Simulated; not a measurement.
# BaAlMoH, a composed functional: a self-consistent calculation at fixed positions

Program: an electronic-structure code (development build), plane waves with its own PAW datasets. The cell is a known structure type with other elements put in, at an estimated volume. It was generated, and needn't be a real material.

## Input

Lengths are in Å, energies in eV and positions fractional. Keys for the starting density, mixing and convergence are left out.

```yaml
crystal:
  lattice:
    - [2.147402, 3.719407, 0.0]
    - [-2.147402, 3.719407, 0.0]
    - [0.0, 0.0, 5.15599]
  atoms:
    - { symbol: Ba, position: [0.0, 0.0, 0.0] }
    - { symbol: Al, position: [0.66667, 0.66666, 0.5395] }
    - { symbol: Mo, position: [0.33333, 0.33334, 0.4551] }
    - { symbol: H, position: [0.66667, 0.66666, 0.8703] }
kpoints:
  mp_grid: { grid: [5, 5, 4], shift: [0.0, 0.0, 0.5] }
magnetization:
  spin_polarized: false
scf:
  occupations: { method: methfessel_paxton, width: 0.0107 }
  lower_state_search: "off"
hamiltonian:
  pseudopotentials: { kind: paw }
  xc: { exchange: { rpw86: 0.56, rpbe: 0.44 }, correlation: pbesol }
basis:
  ecutwfc: 420
```

## Result

- Free energy: -11545.8707 eV per cell, -2886.4677 eV per atom (its zero depends on the PAW datasets)
- Energy extrapolated to zero smearing: -11545.8707 eV per cell
- Valence electrons: 28
- k-points at the start of the run: 14
- Spin: not polarised

Electrons near each atom are the smooth valence density's integral over a sphere (radii in Å: Ba 1.40, Al 1.40, Mo 1.40, H 0.66). The spheres may overlap, only waves up to 11 Å⁻¹ are summed, and the values aren't ionic charges.

| Atom | Electrons |
|---|---|
| Ba 1 | 7.44 |
| Al 2 | 2.53 |
| Mo 3 | 12.65 |
| H 4 | 0.71 |

Long-wave Fourier components of the smooth valence density, as its integral over the cell times exp(-iG·r), in electrons:

| h k l | d, Å | Re | Im |
|---|---|---|---|
| 0 0 1 | 5.156 | -5.37 | -1.99 |
| 1 1 0 | 3.719 | -0.83 | 6.43 |
| 0 1 0 | 3.719 | -0.83 | -6.43 |
| 1 0 0 | 3.719 | -0.83 | -6.43 |
| 0 1 1 | 3.017 | 4.74 | 7.20 |
| 0 1 -1 | 3.017 | 9.66 | 5.75 |
| 1 0 1 | 3.017 | 4.74 | 7.20 |
| 1 0 -1 | 3.017 | 9.66 | 5.75 |
| 1 1 1 | 3.017 | 9.66 | -5.75 |
| 1 1 -1 | 3.017 | 4.74 | -7.20 |
| 0 0 2 | 2.578 | 8.22 | 4.05 |
| 1 2 0 | 2.147 | 6.80 | 0.00 |
| 1 -1 0 | 2.147 | 6.80 | 0.00 |
| 2 1 0 | 2.147 | 6.80 | 0.00 |

This state isn't known to be the ground state.
